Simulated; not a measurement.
# Sn2Rh3Er3, PBE: a self-consistent calculation at fixed positions

Program: an electronic-structure code (development build), plane waves with its own PAW datasets. The cell is a crystal's, with a point defect. It was generated, and needn't be a real material.

## Input

Lengths are in Å, energies in eV and positions fractional. Keys for the starting density, mixing and convergence are left out.

```yaml
crystal:
  lattice:
    - [7.679391, 0.113064, 0.006391]
    - [-3.74178, 6.580998, -0.071156]
    - [0.003157, -0.038769, 3.884732]
  atoms:
    - { symbol: Sn, position: [0.72867, 0.732732, 0.545855] }
    - { symbol: Sn, position: [0.0108, 0.278891, 0.490962] }
    - { symbol: Rh, position: [0.67258, 0.33433, 0.502043] }
    - { symbol: Rh, position: [0.314729, 0.664421, 0.505113] }
    - { symbol: Er, position: [0.594147, 0.998809, 0.003279] }
    - { symbol: Er, position: [0.397894, 0.394489, 0.027927] }
    - { symbol: Er, position: [0.007478, 0.59888, 0.019006] }
    - { symbol: Rh, position: [0.980703, 0.990807, 0.014452] }
kpoints:
  mp_grid: { grid: [3, 3, 5], shift: [0.0, 0.0, 0.0] }
magnetization:
  spin_polarized: true
scf:
  occupations: { method: fermi_dirac, width: 0.0451 }
hamiltonian:
  pseudopotentials: { kind: paw }
  xc: pbe
basis:
  ecutwfc: 420
```

## Result

- Free energy: -67523.2704 eV per cell, -8440.4088 eV per atom (its zero depends on the PAW datasets)
- Energy extrapolated to zero smearing: -67523.2099 eV per cell
- Valence electrons: 145
- k-points at the start of the run: 23
- Spin: collinear
- Total spin moment of the cell: about 7.9 μB

Electrons near each atom are the smooth valence density's integral over a sphere (radii in Å: Sn 1.40, Rh 1.40, Er 1.40). The spheres may overlap, only waves up to 11 Å⁻¹ are summed, and the values aren't ionic charges. The spin moments are the program's own, from other spheres that don't overlap.

| Atom | Electrons | Spin moment, μB |
|---|---|---|
| Sn 1 | 12.32 | 0.00 |
| Sn 2 | 12.35 | 0.00 |
| Rh 3 | 16.18 | 0.04 |
| Rh 4 | 16.21 | 0.04 |
| Er 5 | 19.87 | 2.59 |
| Er 6 | 19.87 | 2.58 |
| Er 7 | 19.92 | 2.61 |
| Rh 8 | 16.16 | 0.02 |

Long-wave Fourier components of the smooth valence density, as its integral over the cell times exp(-iG·r), in electrons:

| h k l | d, Å | Re | Im |
|---|---|---|---|
| 1 0 0 | 6.731 | 0.14 | 11.0 |
| 0 1 0 | 6.634 | -15.8 | 0.45 |
| 1 -1 0 | 6.561 | -4.06 | 12.8 |
| 0 0 1 | 3.884 | 17.3 | -3.59 |
| 1 1 0 | 3.882 | 3.65 | 27.1 |
| 2 -1 0 | 3.838 | 14.1 | -9.67 |
| 1 -2 0 | 3.784 | 7.64 | 23.4 |
| 0 1 -1 | 3.382 | 20.9 | -1.14 |
| 1 0 -1 | 3.377 | 8.06 | -5.63 |
| 2 0 0 | 3.366 | 22.5 | -2.87 |
| 1 -1 1 | 3.360 | 6.20 | -7.33 |
| 1 0 1 | 3.352 | 0.56 | -8.64 |
| 1 -1 -1 | 3.325 | 7.21 | -7.96 |
| 0 1 1 | 3.323 | 13.2 | 2.48 |

This state isn't known to be the ground state. An open f shell has many self-consistent states, and a run often ends in a higher one.
